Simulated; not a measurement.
# AlNO2CH5, PBE: a self-consistent calculation at fixed positions

Program: an electronic-structure code (development build), plane waves with its own PAW datasets. The system is an isolated atom, molecule or cluster in a periodic box.

## Input

Lengths are in Å, energies in eV and positions fractional. Keys for the starting density, mixing and convergence are left out.

```yaml
crystal:
  lattice:
    - [10.070612, 0.0, 0.0]
    - [0.0, 11.083765, 0.0]
    - [0.0, 0.0, 13.496843]
  atoms:
    - { symbol: Al, position: [0.518023268, 0.502582022, 0.647380671], spin: 0.0 }
    - { symbol: "N", position: [0.427084392, 0.448798783, 0.530032306], spin: 0.0 }
    - { symbol: O, position: [0.526041835, 0.419687857, 0.464466904], spin: 0.0 }
    - { symbol: C, position: [0.460143729, 0.410556739, 0.37450241], spin: 1.0 }
    - { symbol: O, position: [0.560291843, 0.38541217, 0.299968732], spin: 0.0 }
    - { symbol: H, position: [0.517237329, 0.63476695, 0.676083227], spin: 0.0 }
    - { symbol: H, position: [0.594186715, 0.412362166, 0.711830182], spin: 0.0 }
    - { symbol: H, position: [0.38916028, 0.36523305, 0.552960207], spin: 0.0 }
    - { symbol: H, position: [0.41208217, 0.494585223, 0.353697015], spin: 0.0 }
    - { symbol: H, position: [0.61083972, 0.453053681, 0.288169818], spin: 0.0 }
kpoints:
  mp_grid: { grid: [1, 1, 1], shift: [0.0, 0.0, 0.0] }
magnetization:
  spin_polarized: true
scf:
  occupations: { method: gaussian, width: 0.1511 }
hamiltonian:
  pseudopotentials: { kind: paw }
  xc: pbe
basis:
  ecutwfc: 420
```

## Result

- Free energy: -2380.6126 eV per cell, -238.0613 eV per atom (its zero depends on the PAW datasets)
- Energy extrapolated to zero smearing: -2380.6126 eV per cell
- Valence electrons: 29
- k-points at the start of the run: 1
- Spin: collinear
- Total spin moment of the cell: about 1.0 μB

Electrons near each atom are the smooth valence density's integral over a sphere (radii in Å: Al 1.40, N 1.02, O 0.95, C 1.06, H 0.66). The spheres may overlap, only waves up to 11 Å⁻¹ are summed, and the values aren't ionic charges. The spin moments are the program's own, from other spheres that don't overlap.

| Atom | Electrons | Spin moment, μB |
|---|---|---|
| Al 1 | 2.54 | 0.00 |
| N 2 | 5.42 | 0.00 |
| O 3 | 6.00 | 0.11 |
| C 4 | 4.57 | 0.15 |
| O 5 | 5.97 | 0.01 |
| H 6 | 0.71 | 0.00 |
| H 7 | 0.71 | 0.00 |
| H 8 | 0.92 | 0.00 |
| H 9 | 0.88 | 0.02 |
| H 10 | 1.18 | 0.01 |

Long-wave Fourier components of the smooth valence density, as its integral over the cell times exp(-iG·r), in electrons:

| h k l | d, Å | Re | Im |
|---|---|---|---|
| 0 0 1 | 13.497 | -19.2 | -6.25 |
| 0 1 0 | 11.084 | -23.9 | -11.2 |
| 1 0 0 | 10.071 | -25.8 | 0.50 |
| 0 1 1 | 8.566 | 10.4 | 12.1 |
| 0 1 -1 | 8.566 | 22.0 | 2.49 |
| 1 0 1 | 8.071 | 18.5 | 7.29 |
| 1 0 -1 | 8.071 | 15.7 | -4.15 |
| 1 1 0 | 7.454 | 22.0 | 9.83 |
| 1 -1 0 | 7.454 | 20.4 | -9.97 |
| 0 0 2 | 6.748 | 2.52 | 5.22 |
| 1 1 1 | 6.525 | -9.69 | -13.6 |
| 1 1 -1 | 6.525 | -18.5 | -2.35 |
| 1 -1 1 | 6.525 | -21.1 | 1.88 |
| 1 -1 -1 | 6.525 | -8.46 | 8.14 |

This state isn't known to be the ground state.
